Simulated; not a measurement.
# CoO2H2, a composed functional: a self-consistent calculation at fixed positions

Program: an electronic-structure code (development build), plane waves with its own PAW datasets. The cell is a crystal's, with a point defect. It was generated, and needn't be a real material.

## Input

Lengths are in Å, energies in eV and positions fractional. Keys for the starting density, mixing and convergence are left out.

```yaml
crystal:
  lattice:
    - [3.20055, 0.075051, -0.049959]
    - [-1.535279, 2.741995, 0.023631]
    - [-0.072962, -0.002275, 4.782897]
  atoms:
    - { symbol: Co, position: [0.007161, 0.012112, 0.001863] }
    - { symbol: O, position: [0.325885, 0.634775, 0.219308] }
    - { symbol: H, position: [0.676518, 0.340709, 0.778031] }
    - { symbol: H, position: [0.339844, 0.666134, 0.434575] }
    - { symbol: O, position: [0.664188, 0.318631, 0.572827] }
kpoints:
  mp_grid: { grid: [6, 6, 4], shift: [0.5, 0.0, 0.5] }
magnetization:
  spin_polarized: false
scf:
  occupations: { method: fermi_dirac }
  lower_state_search: "off"
hamiltonian:
  pseudopotentials: { kind: paw }
  xc: { exchange: slater, correlation: pbe }
basis:
  ecutwfc: 420
```

## Result

- Free energy: -6153.6237 eV per cell, -1230.7247 eV per atom (its zero depends on the PAW datasets)
- Energy extrapolated to zero smearing: -6153.5343 eV per cell
- Valence electrons: 31
- k-points at the start of the run: 72
- Spin: not polarised

Electrons near each atom are the smooth valence density's integral over a sphere (radii in Å: Co 1.39, O 0.95, H 0.66). The spheres may overlap, only waves up to 11 Å⁻¹ are summed, and the values aren't ionic charges.

| Atom | Electrons |
|---|---|
| Co 1 | 16.21 |
| O 2 | 5.61 |
| H 3 | 1.04 |
| H 4 | 0.84 |
| O 5 | 5.61 |

Long-wave Fourier components of the smooth valence density, as the integral over the cell of the density times exp(-iG·r), in electrons:

| h k l | d, Å | Re | Im |
|---|---|---|---|
| 0 0 1 | 4.781 | 10.3 | -2.58 |
| 1 0 0 | 2.829 | 7.54 | -0.56 |
| 0 1 0 | 2.777 | 7.00 | -1.65 |
| 1 -1 0 | 2.716 | 7.59 | 0.74 |
| 1 0 -1 | 2.464 | 17.8 | -4.22 |
| 1 0 1 | 2.406 | 7.40 | -3.05 |
| 0 1 1 | 2.402 | 16.6 | 3.69 |
| 0 1 -1 | 2.401 | 7.35 | 0.91 |
| 0 0 2 | 2.391 | 9.69 | -4.23 |
| 1 -1 -1 | 2.389 | 7.49 | 3.24 |
| 1 -1 1 | 2.336 | 17.4 | 3.32 |
| 1 0 -2 | 1.851 | 8.28 | 1.57 |
| 1 -1 -2 | 1.818 | 9.78 | -3.92 |
| 0 1 2 | 1.812 | 8.50 | -2.34 |

This state isn't known to be the ground state. Spin polarisation was switched off, and a magnetic state may lie much lower.
